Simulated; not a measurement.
# S2O8Co2, RPBE: a self-consistent calculation at fixed positions

Program: an electronic-structure code (development build), plane waves with its own PAW datasets. The cell is strained, with displaced atoms. It was generated, and needn't be a real material.

## Input

Lengths are in Å, energies in eV and positions fractional. Keys for the starting density, mixing and convergence are left out.

```yaml
crystal:
  lattice:
    - [8.605304, -0.11273, 0.272207]
    - [-0.087116, 6.851055, 0.006873]
    - [-0.377325, 0.011727, 4.688577]
  atoms:
    - { symbol: S, position: [0.32672, 0.232111, 0.000343] }
    - { symbol: S, position: [0.677663, 0.745695, 0.05387] }
    - { symbol: O, position: [0.392973, 0.235206, 0.703085] }
    - { symbol: O, position: [0.642571, 0.752845, 0.336415] }
    - { symbol: Co, position: [0.00328, 0.984631, 0.007793] }
    - { symbol: Co, position: [0.013023, 0.52216, 0.013678] }
    - { symbol: O, position: [0.133975, 0.263206, 0.940655] }
    - { symbol: O, position: [0.845788, 0.748765, 0.088668] }
    - { symbol: O, position: [0.418271, 0.037207, 0.090517] }
    - { symbol: O, position: [0.612356, 0.557793, 0.850088] }
    - { symbol: O, position: [0.617358, 0.929497, 0.874596] }
    - { symbol: O, position: [0.374784, 0.42681, 0.115567] }
kpoints:
  mp_grid: { grid: [2, 3, 4], shift: [0.0, 0.5, 0.5] }
magnetization:
  spin_polarized: false
scf:
  occupations: { method: gaussian, width: 0.2413 }
  lower_state_search: "off"
hamiltonian:
  pseudopotentials: { kind: paw }
  xc: rpbe
basis:
  ecutwfc: 420
```

## Result

- Free energy: -16607.2557 eV per cell, -1383.9380 eV per atom (its zero depends on the PAW datasets)
- Energy extrapolated to zero smearing: -16606.8063 eV per cell
- Valence electrons: 94
- k-points at the start of the run: 12
- Spin: not polarised

Electrons near each atom are the smooth valence density's integral over a sphere (radii in Å: S 1.32, O 0.95, Co 1.39). The spheres may overlap, only waves up to 11 Å⁻¹ are summed, and the values aren't ionic charges.

| Atom | Electrons |
|---|---|
| S 1 | 8.49 |
| S 2 | 9.58 |
| O 3 | 5.71 |
| O 4 | 6.00 |
| Co 5 | 15.86 |
| Co 6 | 15.85 |
| O 7 | 5.67 |
| O 8 | 5.97 |
| O 9 | 5.56 |
| O 10 | 5.52 |
| O 11 | 5.63 |
| O 12 | 5.80 |

Long-wave Fourier components of the smooth valence density, as the integral over the cell of the density times exp(-iG·r), in electrons:

| h k l | d, Å | Re | Im |
|---|---|---|---|
| 1 0 0 | 8.597 | 8.19 | 0.52 |
| 0 1 0 | 6.849 | 0.81 | 4.41 |
| 1 -1 0 | 5.425 | 27.3 | -2.19 |
| 1 1 0 | 5.292 | -30.5 | 4.87 |
| 0 0 1 | 4.698 | 57.1 | -1.87 |
| 2 0 0 | 4.299 | 25.7 | -3.84 |
| 1 0 -1 | 4.210 | 20.3 | 0.65 |
| 1 0 1 | 4.041 | 24.4 | -6.92 |
| 0 1 1 | 3.880 | 10.7 | 2.06 |
| 0 1 -1 | 3.868 | -8.91 | 0.88 |
| 2 -1 0 | 3.684 | -9.76 | 2.92 |
| 1 -1 -1 | 3.611 | 9.08 | -1.05 |
| 2 1 0 | 3.600 | 14.3 | 2.02 |
| 1 1 -1 | 3.562 | -14.7 | 2.53 |

This state isn't known to be the ground state. Spin polarisation was switched off, and a magnetic state may lie much lower.
